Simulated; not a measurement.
# Ge2Al2Ca, r2SCAN: a self-consistent calculation at fixed positions

Program: an electronic-structure code (development build), plane waves with its own PAW datasets. The cell is a crystal's, with a point defect. It was generated, and needn't be a real material.

## Input

Lengths are in Å, energies in eV and positions fractional. Keys for the starting density, mixing and convergence are left out.

```yaml
crystal:
  lattice:
    - [2.077295, 3.672918, 0.012214]
    - [-2.036624, 3.649437, 0.051616]
    - [-0.063057, 0.058977, 6.65757]
  atoms:
    - { symbol: Ge, position: [0.310475, 0.337355, 0.292447] }
    - { symbol: Ge, position: [0.643899, 0.681236, 0.734872] }
    - { symbol: Al, position: [0.291965, 0.331216, 0.641575] }
    - { symbol: Al, position: [0.660632, 0.685077, 0.360564] }
    - { symbol: Ca, position: [0.961979, 0.040122, 0.018191] }
kpoints:
  mp_grid: { grid: [5, 5, 3], shift: [0.5, 0.5, 0.5] }
magnetization:
  spin_polarized: false
scf:
  occupations: { method: fermi_dirac }
  lower_state_search: "off"
hamiltonian:
  pseudopotentials: { kind: paw }
  xc: r2scan
basis:
  ecutwfc: 500
```

## Result

- Free energy: -11509.9585 eV per cell, -2301.9917 eV per atom (its zero depends on the PAW datasets)
- Energy extrapolated to zero smearing: -11509.9480 eV per cell
- Valence electrons: 44
- k-points at the start of the run: 38
- Spin: not polarised

Electrons near each atom are the smooth valence density's integral over a sphere (radii in Å: Ge 1.40, Al 1.40, Ca 1.40). The spheres may overlap, only waves up to 11 Å⁻¹ are summed, and the values aren't ionic charges.

| Atom | Electrons |
|---|---|
| Ge 1 | 13.48 |
| Ge 2 | 13.36 |
| Al 3 | 2.34 |
| Al 4 | 2.32 |
| Ca 5 | 8.47 |

Long-wave Fourier components of the smooth valence density, as its integral over the cell times exp(-iG·r), in electrons:

| h k l | d, Å | Re | Im |
|---|---|---|---|
| 0 0 1 | 6.656 | 1.20 | -0.53 |
| 1 1 0 | 3.661 | -6.22 | -1.18 |
| 1 0 0 | 3.604 | -5.17 | -0.13 |
| 0 1 0 | 3.568 | -4.72 | -0.98 |
| 0 0 2 | 3.328 | -13.4 | 1.92 |
| 1 1 1 | 3.232 | 24.7 | -0.79 |
| 1 1 -1 | 3.184 | -7.65 | -1.85 |
| 1 0 -1 | 3.180 | 23.5 | 6.28 |
| 0 1 1 | 3.179 | -9.01 | 0.11 |
| 1 0 1 | 3.158 | -8.40 | 0.02 |
| 0 1 -1 | 3.112 | 24.2 | -0.24 |
| 1 1 2 | 2.485 | 8.08 | -1.41 |
| 0 1 2 | 2.465 | 16.5 | -5.10 |
| 1 0 -2 | 2.455 | 6.89 | 2.97 |

This state isn't known to be the ground state.
